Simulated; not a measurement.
# Si2NbAu2, PBE: a self-consistent calculation at fixed positions

Program: an electronic-structure code (development build), plane waves with its own PAW datasets. The cell is a known structure type with other elements put in, then strained and with its atoms displaced. It was generated, and needn't be a real material.

## Input

Lengths are in Å, energies in eV and positions fractional. Keys for the starting density, mixing and convergence are left out.

```yaml
crystal:
  lattice:
    - [-0.005147, 4.154059, 0.010804]
    - [4.197248, -0.005147, -0.012672]
    - [2.110838, 2.061847, -4.938709]
  atoms:
    - { symbol: Si, position: [0.402484, 0.390742, 0.21195] }
    - { symbol: Si, position: [0.616838, 0.612424, 0.775914] }
    - { symbol: Nb, position: [0.970745, 0.00753, 0.994602] }
    - { symbol: Au, position: [0.731367, 0.242496, 0.505721] }
    - { symbol: Au, position: [0.263357, 0.751475, 0.497273] }
kpoints:
  mp_grid: { grid: [5, 5, 4], shift: [0.5, 0.5, 0.0] }
magnetization:
  spin_polarized: false
scf:
  occupations: { method: fermi_dirac }
  lower_state_search: "off"
hamiltonian:
  pseudopotentials: { kind: paw }
  xc: pbe
basis:
  ecutwfc: 420
```

## Result

- Free energy: -32121.4785 eV per cell, -6424.2957 eV per atom (its zero depends on the PAW datasets)
- Energy extrapolated to zero smearing: -32121.4173 eV per cell
- Valence electrons: 59
- k-points at the start of the run: 51
- Spin: not polarised

Electrons near each atom are the smooth valence density's integral over a sphere (radii in Å: Si 1.40, Nb 1.40, Au 1.40). The spheres may overlap, only waves up to 11 Å⁻¹ are summed, and the values aren't ionic charges.

| Atom | Electrons |
|---|---|
| Si 1 | 3.76 |
| Si 2 | 3.84 |
| Nb 3 | 11.00 |
| Au 4 | 18.11 |
| Au 5 | 18.10 |

Long-wave Fourier components of the smooth valence density, as its integral over the cell times exp(-iG·r), in electrons:

| h k l | d, Å | Re | Im |
|---|---|---|---|
| 0 0 1 | 4.938 | -20.4 | 0.68 |
| 0 1 1 | 3.871 | 5.56 | -0.20 |
| 0 1 0 | 3.854 | 6.43 | -0.37 |
| 1 0 0 | 3.836 | 2.65 | 1.72 |
| 1 0 1 | 3.822 | 7.49 | 1.95 |
| 1 -1 0 | 2.956 | -14.6 | 1.49 |
| 1 1 1 | 2.949 | -14.4 | 0.47 |
| 0 1 2 | 2.598 | 5.59 | 0.14 |
| 1 0 -1 | 2.586 | 8.54 | 0.88 |
| 0 1 -1 | 2.583 | 4.92 | -0.51 |
| 1 0 2 | 2.574 | 4.88 | 1.42 |
| 1 -1 -1 | 2.545 | 25.3 | 1.20 |
| 1 1 2 | 2.532 | 25.2 | 1.45 |
| 1 1 0 | 2.531 | 25.1 | 1.43 |

This state isn't known to be the ground state.
